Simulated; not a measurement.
# I4Pt2Hg, r2SCAN: a self-consistent calculation at fixed positions

Program: an electronic-structure code (development build), plane waves with its own PAW datasets. The cell is a known structure type with other elements put in, at an estimated volume. It was generated, and needn't be a real material.

## Input

Lengths are in Å, energies in eV and positions fractional. Keys for the starting density, mixing and convergence are left out.

```yaml
crystal:
  lattice:
    - [0.0, 6.058966, 0.0]
    - [6.058966, 0.0, 0.0]
    - [3.029483, 3.029483, -6.088306]
  atoms:
    - { symbol: I, position: [0.4, 0.4, 0.74] }
    - { symbol: I, position: [0.6, 0.14, 0.26] }
    - { symbol: I, position: [0.86, 0.86, 0.74] }
    - { symbol: I, position: [0.14, 0.6, 0.26] }
    - { symbol: Pt, position: [0.75, 0.25, 0.5] }
    - { symbol: Pt, position: [0.25, 0.75, 0.5] }
    - { symbol: Hg, position: [0.0, 0.0, 0.0] }
kpoints:
  mp_grid: { grid: [4, 4, 3], shift: [0.0, 0.0, 0.0] }
magnetization:
  spin_polarized: false
scf:
  occupations: { method: tetrahedron }
  lower_state_search: "off"
hamiltonian:
  pseudopotentials: { kind: paw }
  xc: r2scan
basis:
  ecutwfc: 500
```

## Result

- Free energy: -69012.2607 eV per cell, -9858.8944 eV per atom (its zero depends on the PAW datasets)
- Valence electrons: 124
- k-points at the start of the run: 17
- Spin: not polarised

Electrons near each atom are the smooth valence density's integral over a sphere (radii in Å: I 1.40, Pt 1.40, Hg 1.40). The spheres may overlap, only waves up to 11 Å⁻¹ are summed, and the values aren't ionic charges.

| Atom | Electrons |
|---|---|
| I 1 | 15.15 |
| I 2 | 15.15 |
| I 3 | 15.15 |
| I 4 | 15.15 |
| Pt 5 | 17.09 |
| Pt 6 | 17.09 |
| Hg 7 | 18.60 |

Long-wave Fourier components of the smooth valence density, as its integral over the cell times exp(-iG·r), in electrons:

| h k l | d, Å | Re | Im |
|---|---|---|---|
| 0 0 1 | 6.088 | -17.7 | 0.00 |
| 0 1 0 | 5.425 | 12.1 | 0.00 |
| 0 1 1 | 5.425 | 12.1 | 0.00 |
| 1 0 0 | 5.425 | 12.1 | 0.00 |
| 1 0 1 | 5.425 | 12.1 | 0.00 |
| 1 1 1 | 4.284 | -11.4 | 0.00 |
| 1 -1 0 | 4.284 | -11.4 | 0.00 |
| 1 1 0 | 3.504 | 38.7 | 44.5 |
| 1 1 2 | 3.504 | 38.7 | -44.5 |
| 1 -1 1 | 3.504 | 38.7 | 44.5 |
| 1 -1 -1 | 3.504 | 38.7 | -44.5 |
| 0 1 2 | 3.372 | 17.8 | 0.00 |
| 0 1 -1 | 3.372 | 17.8 | 0.00 |
| 1 0 2 | 3.372 | 17.8 | 0.00 |

This state isn't known to be the ground state.
